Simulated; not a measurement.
# Ir2O6K2, r2SCAN: a self-consistent calculation at fixed positions

Program: an electronic-structure code (development build), plane waves with its own PAW datasets. The cell is a known structure type with other elements put in, at an estimated volume. It was generated, and needn't be a real material.

## Input

Lengths are in Å, energies in eV and positions fractional. Keys for the starting density, mixing and convergence are left out.

```yaml
crystal:
  lattice:
    - [3.86047349, 0.0, 0.0]
    - [0.0, 3.86047349, 0.0]
    - [0.0, 0.0, 7.72094699]
  atoms:
    - { symbol: Ir, position: [0.0, 0.0, 0.0], spin: 4.0 }
    - { symbol: Ir, position: [0.0, 0.0, 0.5], spin: 4.0 }
    - { symbol: O, position: [0.5, 0.0, 0.0] }
    - { symbol: O, position: [0.5, 0.0, 0.5] }
    - { symbol: O, position: [0.0, 0.5, 0.0] }
    - { symbol: O, position: [0.0, 0.5, 0.5] }
    - { symbol: O, position: [0.0, 0.0, 0.25] }
    - { symbol: O, position: [0.0, 0.0, 0.75] }
    - { symbol: K, position: [0.5, 0.5, 0.25] }
    - { symbol: K, position: [0.5, 0.5, 0.75] }
kpoints:
  mp_grid: { grid: [5, 5, 3], shift: [0.5, 0.5, 0.5] }
magnetization:
  spin_polarized: true
scf:
  occupations: { method: fermi_dirac }
hamiltonian:
  pseudopotentials: { kind: paw }
  xc: r2scan
basis:
  ecutwfc: 500
```

## Result

- Free energy: -30388.8588 eV per cell, -3038.8859 eV per atom (its zero depends on the PAW datasets)
- Energy extrapolated to zero smearing: -30388.7715 eV per cell
- Valence electrons: 88
- k-points at the start of the run: 12
- Spin: collinear
- Total spin moment of the cell: about 2.2 μB

Electrons near each atom are the smooth valence density's integral over a sphere (radii in Å: Ir 1.40, O 0.95, K 1.40). The spheres may overlap, only waves up to 11 Å⁻¹ are summed, and the values aren't ionic charges. The spin moments are the program's own, from other spheres that don't overlap.

| Atom | Electrons | Spin moment, μB |
|---|---|---|
| Ir 1 | 16.78 | 0.43 |
| Ir 2 | 16.78 | 0.43 |
| O 3 | 5.80 | 0.13 |
| O 4 | 5.80 | 0.13 |
| O 5 | 5.80 | 0.13 |
| O 6 | 5.80 | 0.13 |
| O 7 | 5.79 | 0.20 |
| O 8 | 5.79 | 0.20 |
| K 9 | 7.97 | 0.00 |
| K 10 | 7.97 | 0.00 |

Long-wave Fourier components of the smooth valence density, as its integral over the cell times exp(-iG·r), in electrons:

| h k l | d, Å | Re | Im |
|---|---|---|---|
| 0 0 2 | 3.861 | 21.3 | 0.00 |
| 0 1 0 | 3.861 | 21.3 | 0.00 |
| 1 0 0 | 3.861 | 21.3 | 0.00 |
| 0 1 2 | 2.730 | 18.3 | 0.00 |
| 0 1 -2 | 2.730 | 18.3 | 0.00 |
| 1 0 2 | 2.730 | 18.3 | 0.00 |
| 1 0 -2 | 2.730 | 18.3 | 0.00 |
| 1 1 0 | 2.730 | 18.3 | 0.00 |
| 1 -1 0 | 2.730 | 18.3 | 0.00 |
| 1 1 2 | 2.229 | -14.2 | 0.00 |
| 1 1 -2 | 2.229 | -14.2 | 0.00 |
| 1 -1 2 | 2.229 | -14.2 | 0.00 |
| 1 -1 -2 | 2.229 | -14.2 | 0.00 |
| 0 0 4 | 1.930 | 33.3 | 0.00 |

This state isn't known to be the ground state.
